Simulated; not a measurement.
# Si2Sb2Nd, LDA: a self-consistent calculation at fixed positions

Program: an electronic-structure code (development build), plane waves with its own PAW datasets. The cell is a known structure type with other elements put in, then strained and with its atoms displaced. It was generated, and needn't be a real material.

## Input

Lengths are in Å, energies in eV and positions fractional. Keys for the starting density, mixing and convergence are left out.

```yaml
crystal:
  lattice:
    - [-0.03301, 4.504282, 0.019065]
    - [4.65569, -0.03301, -0.028141]
    - [2.344317, 2.213295, -5.378773]
  atoms:
    - { symbol: Si, position: [0.411935, 0.417385, 0.156013] }
    - { symbol: Si, position: [0.596499, 0.616921, 0.799525] }
    - { symbol: Sb, position: [0.738378, 0.273659, 0.490508] }
    - { symbol: Sb, position: [0.22135, 0.725221, 0.503349] }
    - { symbol: Nd, position: [0.98117, 0.964557, 0.050789] }
kpoints:
  mp_grid: { grid: [4, 4, 4], shift: [0.0, 0.5, 0.0] }
magnetization:
  spin_polarized: false
scf:
  occupations: { method: fermi_dirac, width: 0.0483 }
  lower_state_search: "off"
hamiltonian:
  pseudopotentials: { kind: paw }
  xc: lda
basis:
  ecutwfc: 420
```

## Result

- Free energy: -21030.2832 eV per cell, -4206.0566 eV per atom (its zero depends on the PAW datasets)
- Energy extrapolated to zero smearing: -21030.1661 eV per cell
- Valence electrons: 52
- k-points at the start of the run: 32
- Spin: not polarised

Electrons near each atom are the smooth valence density's integral over a sphere (radii in Å: Si 1.40, Sb 1.40, Nd 1.40). The spheres may overlap, only waves up to 11 Å⁻¹ are summed, and the values aren't ionic charges.

| Atom | Electrons |
|---|---|
| Si 1 | 3.69 |
| Si 2 | 3.69 |
| Sb 3 | 13.18 |
| Sb 4 | 13.20 |
| Nd 5 | 11.53 |

Long-wave Fourier components of the smooth valence density, as its integral over the cell times exp(-iG·r), in electrons:

| h k l | d, Å | Re | Im |
|---|---|---|---|
| 0 0 1 | 5.374 | -12.2 | -3.53 |
| 0 1 1 | 4.291 | 7.87 | -0.96 |
| 0 1 0 | 4.253 | 2.06 | 2.43 |
| 1 0 0 | 4.166 | 6.65 | 1.31 |
| 1 0 1 | 4.142 | 4.96 | -2.29 |
| 1 -1 0 | 3.260 | -8.83 | -2.89 |
| 1 1 1 | 3.214 | -8.59 | -2.59 |
| 0 1 2 | 2.856 | 4.29 | -2.55 |
| 0 1 -1 | 2.823 | 8.46 | 3.03 |
| 1 0 -1 | 2.815 | 3.92 | 2.39 |
| 1 -1 -1 | 2.805 | 23.4 | 2.98 |
| 1 0 2 | 2.792 | 4.64 | -3.02 |
| 1 -1 1 | 2.770 | 22.3 | 0.04 |
| 1 1 2 | 2.761 | 22.6 | 1.15 |

This state isn't known to be the ground state.
